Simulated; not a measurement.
# O3Cr, PBE0: a self-consistent calculation at fixed positions

Program: an electronic-structure code (development build), plane waves with its own PAW datasets. The cell is a known structure type with other elements put in, then strained and with its atoms displaced. It was generated, and needn't be a real material.

## Input

Lengths are in Å, energies in eV and positions fractional. Keys for the starting density, mixing and convergence are left out.

```yaml
crystal:
  lattice:
    - [2.870746, 0.047066, -0.098473]
    - [-1.394613, 2.308413, 0.085137]
    - [-0.190458, -1.48589, 4.636521]
  atoms:
    - { symbol: O, position: [0.15808, 0.391725, 0.738128] }
    - { symbol: O, position: [0.820659, 0.548914, 0.298146] }
    - { symbol: O, position: [0.006396, 0.914523, 0.962954] }
    - { symbol: Cr, position: [0.474439, 0.082047, 0.471065], spin: 3.0 }
kpoints:
  mp_grid: { grid: [7, 8, 4], shift: [0, 0, 0] }
magnetization:
  spin_polarized: true
scf:
  occupations: { method: fermi_dirac }
hamiltonian:
  pseudopotentials: { kind: paw }
  xc: pbe0
basis:
  ecutwfc: 420
```

## Result

- Free energy: -5069.0450 eV per cell, -1267.2613 eV per atom (its zero depends on the PAW datasets)
- Energy extrapolated to zero smearing: -5069.0439 eV per cell
- Valence electrons: 32
- k-points at the start of the run: 114
- Spin: collinear
- Total spin moment of the cell: about 0.0 μB

Electrons near each atom are the smooth valence density's integral over a sphere (radii in Å: O 0.95, Cr 1.40). The spheres may overlap, only waves up to 11 Å⁻¹ are summed, and the values aren't ionic charges. The spin moments are the program's own, from other spheres that don't overlap.

| Atom | Electrons | Spin moment, μB |
|---|---|---|
| O 1 | 5.70 | -0.48 |
| O 2 | 6.05 | -0.09 |
| O 3 | 5.31 | -1.50 |
| Cr 4 | 15.73 | 1.68 |

Long-wave Fourier components of the smooth valence density, as its integral over the cell times exp(-iG·r), in electrons:

| h k l | d, Å | Re | Im |
|---|---|---|---|
| 0 0 1 | 4.650 | -8.14 | -0.67 |
| 1 0 0 | 2.423 | -0.60 | -1.07 |
| 1 -1 0 | 2.398 | -3.21 | -6.94 |
| 1 0 -1 | 2.369 | 4.28 | -2.32 |
| 0 0 2 | 2.325 | 3.82 | 5.77 |
| 0 1 -1 | 2.286 | -4.50 | 5.21 |
| 0 1 0 | 2.232 | 3.28 | -3.09 |
| 1 -1 1 | 2.221 | 1.32 | 6.04 |
| 1 -1 -1 | 2.052 | 14.3 | 0.96 |
| 1 0 1 | 1.980 | 13.4 | 2.42 |
| 0 1 -2 | 1.910 | 12.0 | -2.30 |
| 1 0 -2 | 1.895 | -4.35 | -0.30 |
| 0 1 1 | 1.817 | -0.43 | 4.02 |
| 1 -1 2 | 1.756 | 1.41 | -5.82 |

This state isn't known to be the ground state. A hybrid can settle in a wrong state on a partly filled d or f shell, so these values are doubtful.
